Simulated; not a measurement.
# Pb2Ti2O6, PBE +U: a self-consistent calculation at fixed positions

Program: an electronic-structure code (development build), plane waves with its own PAW datasets. The cell matches entry 2107530 of the Crystallography Open Database, at 1.000 times its volume per atom.

## Input

Lengths are in Å, energies in eV and positions fractional. Keys for the starting density, mixing and convergence are left out.

```yaml
crystal:
  lattice:
    - [3.96382059, 3.96382059, 0.0]
    - [0.0, 3.96382059, 3.96382059]
    - [3.96382059, 0.0, 3.96382059]
  atoms:
    - { symbol: Pb, position: [0.0, 0.0, 0.0] }
    - { symbol: Pb, position: [0.5, 0.5, 0.5] }
    - { symbol: Ti, position: [0.25, 0.25, 0.25] }
    - { symbol: Ti, position: [0.75, 0.75, 0.75] }
    - { symbol: O, position: [0.0, 0.5, 0.0] }
    - { symbol: O, position: [0.5, 0.0, 0.5] }
    - { symbol: O, position: [0.0, 0.0, 0.5] }
    - { symbol: O, position: [0.5, 0.5, 0.0] }
    - { symbol: O, position: [0.0, 0.5, 0.5] }
    - { symbol: O, position: [0.5, 0.0, 0.0] }
kpoints:
  mp_grid: { grid: [4, 4, 4], shift: [0.0, 0.0, 0.0] }
magnetization:
  spin_polarized: true
scf:
  occupations: { method: fermi_dirac, width: 0.0881 }
hamiltonian:
  pseudopotentials: { kind: paw }
  xc: pbe
  hubbard:
    projectors: all-electron-ortho-atomic
    sites: [{ species: Ti, l: d, u_eff: 5.36 }]
basis:
  ecutwfc: 420
```

## Result

- Free energy: -32215.7048 eV per cell, -3221.5705 eV per atom (its zero depends on the PAW datasets)
- Energy extrapolated to zero smearing: -32215.7048 eV per cell
- Valence electrons: 88
- k-points at the start of the run: 8
- Spin: collinear, with every site's spin moment under 0.01 μB

Electrons near each atom are the smooth valence density's integral over a sphere (radii in Å: Pb 1.40, Ti 1.40, O 0.95). The spheres may overlap, only waves up to 11 Å⁻¹ are summed, and the values aren't ionic charges.

| Atom | Electrons |
|---|---|
| Pb 1 | 11.78 |
| Pb 2 | 11.78 |
| Ti 3 | 11.66 |
| Ti 4 | 11.66 |
| O 5 | 5.71 |
| O 6 | 5.71 |
| O 7 | 5.71 |
| O 8 | 5.71 |
| O 9 | 5.71 |
| O 10 | 5.71 |

Long-wave Fourier components of the smooth valence density, as its integral over the cell times exp(-iG·r), in electrons:

| h k l | d, Å | Re | Im |
|---|---|---|---|
| 0 1 1 | 3.964 | -8.53 | 0.00 |
| 1 0 1 | 3.964 | -8.53 | 0.00 |
| 1 1 0 | 3.964 | -8.53 | 0.00 |
| 0 1 -1 | 2.803 | 18.6 | 0.00 |
| 1 0 -1 | 2.803 | 18.6 | 0.00 |
| 1 1 2 | 2.803 | 18.6 | 0.00 |
| 1 2 1 | 2.803 | 18.6 | 0.00 |
| 1 -1 0 | 2.803 | 18.6 | 0.00 |
| 2 1 1 | 2.803 | 18.6 | 0.00 |
| 0 0 2 | 2.288 | 21.2 | 0.00 |
| 0 2 0 | 2.288 | 21.2 | 0.00 |
| 2 0 0 | 2.288 | 21.2 | 0.00 |
| 2 2 2 | 2.288 | 21.2 | 0.00 |
| 0 2 2 | 1.982 | 35.8 | 0.00 |

This state isn't known to be the ground state.
